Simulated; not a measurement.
# S2Ti, a composed functional: a self-consistent calculation at fixed positions

Program: an electronic-structure code (development build), plane waves with its own PAW datasets. The cell is strained, with displaced atoms. It was generated, and needn't be a real material.

## Input

Lengths are in Å, energies in eV and positions fractional. Keys for the starting density, mixing and convergence are left out.

```yaml
crystal:
  lattice:
    - [3.368877, -0.005956, 0.026116]
    - [-1.689596, 2.919253, -0.017544]
    - [0.04359, -0.008646, 5.655219]
  atoms:
    - { symbol: S, position: [0.312985, 0.654387, 0.241281] }
    - { symbol: S, position: [0.725056, 0.343136, 0.742403] }
    - { symbol: Ti, position: [0.966347, 0.966524, 0.98847], spin: 1.0 }
kpoints:
  mp_grid: { grid: [4, 4, 2], shift: [0, 0, 0] }
magnetization:
  spin_polarized: true
scf:
  occupations: { method: cold, width: 0.036 }
hamiltonian:
  pseudopotentials: { kind: paw }
  xc: { preset: r2scan0, exx: 0.272 }
basis:
  ecutwfc: 500
```

## Result

The hybrid ran on the mesh above. Its free energy and density were then corrected to a 6×6×3 mesh, by adding the change that an r2SCAN run showed between the two meshes.

- Free energy: -4318.4368 eV per cell, -1439.4789 eV per atom (its zero depends on the PAW datasets)
- Valence electrons: 24
- k-points at the start of the run: 20
- Spin: collinear, with every site's spin moment under 0.01 μB

Electrons near each atom are the smooth valence density's integral over a sphere (radii in Å: S 1.32, Ti 1.40). The spheres may overlap, only waves up to 11 Å⁻¹ are summed, and the values aren't ionic charges.

| Atom | Electrons |
|---|---|
| S 1 | 5.44 |
| S 2 | 5.48 |
| Ti 3 | 11.12 |

Long-wave Fourier components of the smooth valence density, as its integral over the cell times exp(-iG·r), in electrons:

| h k l | d, Å | Re | Im |
|---|---|---|---|
| 0 0 1 | 5.655 | 10.0 | 0.71 |
| 1 -1 0 | 2.921 | 3.76 | 0.43 |
| 0 1 0 | 2.916 | 4.01 | 1.45 |
| 1 0 0 | 2.913 | 5.46 | 1.66 |
| 0 0 2 | 2.827 | 2.06 | 0.50 |
| 1 -1 1 | 2.611 | 9.26 | 0.23 |
| 1 0 1 | 2.602 | 2.22 | 2.07 |
| 0 1 -1 | 2.595 | 2.89 | 1.03 |
| 0 1 1 | 2.589 | 9.19 | 1.92 |
| 1 -1 -1 | 2.580 | 3.22 | 0.11 |
| 1 0 -1 | 2.577 | 9.87 | 0.22 |
| 1 -1 2 | 2.047 | 6.11 | 0.66 |
| 1 0 2 | 2.041 | 4.83 | 1.71 |
| 0 1 -2 | 2.033 | 5.64 | 0.26 |

This state isn't known to be the ground state. A hybrid can settle in a wrong state on a partly filled d or f shell, so these values are doubtful.
